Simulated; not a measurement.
# Ba2OsNaO6, a composed functional +U: a self-consistent calculation at fixed positions

Program: an electronic-structure code (development build), plane waves with its own PAW datasets. The cell is a known structure type with other elements put in, at an estimated volume. It was generated, and needn't be a real material.

## Input

Lengths are in Å, energies in eV and positions fractional. Keys for the starting density, mixing and convergence are left out.

```yaml
crystal:
  lattice:
    - [0.0, 4.0862, 4.0862]
    - [4.0862, 0.0, 4.0862]
    - [4.0862, 4.0862, 0.0]
  atoms:
    - { symbol: Ba, position: [0.25, 0.25, 0.25] }
    - { symbol: Ba, position: [0.75, 0.75, 0.75] }
    - { symbol: Os, position: [0.0, 0.0, 0.0] }
    - { symbol: Na, position: [0.5, 0.5, 0.5] }
    - { symbol: O, position: [0.7395, 0.2605, 0.2605] }
    - { symbol: O, position: [0.2605, 0.7395, 0.2605] }
    - { symbol: O, position: [0.2605, 0.7395, 0.7395] }
    - { symbol: O, position: [0.7395, 0.2605, 0.7395] }
    - { symbol: O, position: [0.2605, 0.2605, 0.7395] }
    - { symbol: O, position: [0.7395, 0.7395, 0.2605] }
kpoints:
  mp_grid: { grid: [4, 4, 4], shift: [0.0, 0.0, 0.0] }
magnetization:
  spin_polarized: false
scf:
  occupations: { method: fermi_dirac }
  lower_state_search: "off"
hamiltonian:
  pseudopotentials: { kind: paw }
  xc: { exchange: pbe, correlation: pbe }
  hubbard:
    projectors: all-electron-ortho-atomic
    sites: [{ species: Os, l: d, u_eff: 3.62 }]
basis:
  ecutwfc: 420
```

## Result

- Free energy: -28170.4110 eV per cell, -2817.0411 eV per atom (its zero depends on the PAW datasets)
- Energy extrapolated to zero smearing: -28170.3358 eV per cell
- Valence electrons: 81
- k-points at the start of the run: 8
- Spin: not polarised

Electrons near each atom are the smooth valence density's integral over a sphere (radii in Å: Ba 1.40, Os 1.40, Na 1.40, O 0.95). The spheres may overlap, only waves up to 11 Å⁻¹ are summed, and the values aren't ionic charges.

| Atom | Electrons |
|---|---|
| Ba 1 | 7.39 |
| Ba 2 | 7.39 |
| Os 3 | 14.61 |
| Na 4 | 10.02 |
| O 5 | 5.54 |
| O 6 | 5.54 |
| O 7 | 5.54 |
| O 8 | 5.54 |
| O 9 | 5.54 |
| O 10 | 5.54 |

Eigenvalues of the Hubbard occupation matrices (for one spin):

- Os 3 5d: 0.49 0.49 0.67 0.67 0.67

Long-wave Fourier components of the smooth valence density, as its integral over the cell times exp(-iG·r), in electrons:

| h k l | d, Å | Re | Im |
|---|---|---|---|
| 0 0 1 | 4.718 | 2.27 | 0.00 |
| 0 1 0 | 4.718 | 2.27 | 0.00 |
| 1 0 0 | 4.718 | 2.27 | 0.00 |
| 1 1 1 | 4.718 | 2.27 | 0.00 |
| 0 1 1 | 4.086 | 18.5 | 0.00 |
| 1 0 1 | 4.086 | 18.5 | 0.00 |
| 1 1 0 | 4.086 | 18.5 | 0.00 |
| 0 1 -1 | 2.889 | 12.9 | 0.00 |
| 1 0 -1 | 2.889 | 12.9 | 0.00 |
| 1 1 2 | 2.889 | 12.9 | 0.00 |
| 1 2 1 | 2.889 | 12.9 | 0.00 |
| 1 -1 0 | 2.889 | 12.9 | 0.00 |
| 2 1 1 | 2.889 | 12.9 | 0.00 |
| 0 1 2 | 2.464 | 1.43 | 0.00 |

This state isn't known to be the ground state.
